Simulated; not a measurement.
# Sr2Cd4, a composed functional: a self-consistent calculation at fixed positions

Program: an electronic-structure code (development build), plane waves with its own PAW datasets. The cell is disordered. It was generated, and needn't be a real material.

## Input

Lengths are in Å, energies in eV and positions fractional. Keys for the starting density, mixing and convergence are left out.

```yaml
crystal:
  lattice:
    - [5.977552, -0.220788, -0.742728]
    - [0.392259, 5.171923, -0.852954]
    - [0.12396, -0.134023, 6.053643]
  atoms:
    - { symbol: Sr, position: [0.891358, 0.565167, 0.413136] }
    - { symbol: Sr, position: [0.377715, 0.155607, 0.254704] }
    - { symbol: Cd, position: [0.226916, 0.993447, 0.713717] }
    - { symbol: Cd, position: [0.103074, 0.52789, 0.929914] }
    - { symbol: Cd, position: [0.574319, 0.653669, 0.905947] }
    - { symbol: Cd, position: [0.743924, 0.13547, 0.695034] }
kpoints:
  mp_grid: { grid: [3, 4, 3], shift: [0.0, 0.0, 0.0] }
magnetization:
  spin_polarized: false
scf:
  occupations: { method: fermi_dirac, width: 0.1327 }
  lower_state_search: "off"
hamiltonian:
  pseudopotentials: { kind: paw }
  xc: { exchange: b88, correlation: none }
basis:
  ecutwfc: 420
```

## Result

- Free energy: -39826.1102 eV per cell, -6637.6850 eV per atom (its zero depends on the PAW datasets)
- Energy extrapolated to zero smearing: -39825.9885 eV per cell
- Valence electrons: 100
- k-points at the start of the run: 19
- Spin: not polarised

Electrons near each atom are the smooth valence density's integral over a sphere (radii in Å: Sr 1.40, Cd 1.40). The spheres may overlap, only waves up to 11 Å⁻¹ are summed, and the values aren't ionic charges.

| Atom | Electrons |
|---|---|
| Sr 1 | 8.04 |
| Sr 2 | 8.03 |
| Cd 3 | 18.78 |
| Cd 4 | 18.78 |
| Cd 5 | 18.74 |
| Cd 6 | 18.76 |

Long-wave Fourier components of the smooth valence density, as its integral over the cell times exp(-iG·r), in electrons:

| h k l | d, Å | Re | Im |
|---|---|---|---|
| 1 0 0 | 5.991 | 0.64 | -3.05 |
| 0 0 1 | 5.929 | 14.0 | 40.0 |
| 0 1 0 | 5.164 | -0.75 | 1.90 |
| 1 0 -1 | 4.426 | -2.91 | -9.33 |
| 0 1 -1 | 4.290 | -22.9 | 2.25 |
| 1 0 1 | 4.031 | -6.33 | -6.65 |
| 1 1 0 | 3.992 | -5.93 | -9.03 |
| 1 -1 0 | 3.836 | -12.3 | -2.12 |
| 1 1 -1 | 3.667 | -15.9 | -19.5 |
| 0 1 1 | 3.591 | -24.3 | 26.9 |
| 1 -1 1 | 3.333 | -4.14 | 8.77 |
| 1 -1 -1 | 3.119 | 12.2 | 22.0 |
| 1 1 1 | 3.042 | 0.96 | 14.4 |
| 2 0 0 | 2.996 | -13.5 | -19.4 |

This state isn't known to be the ground state.
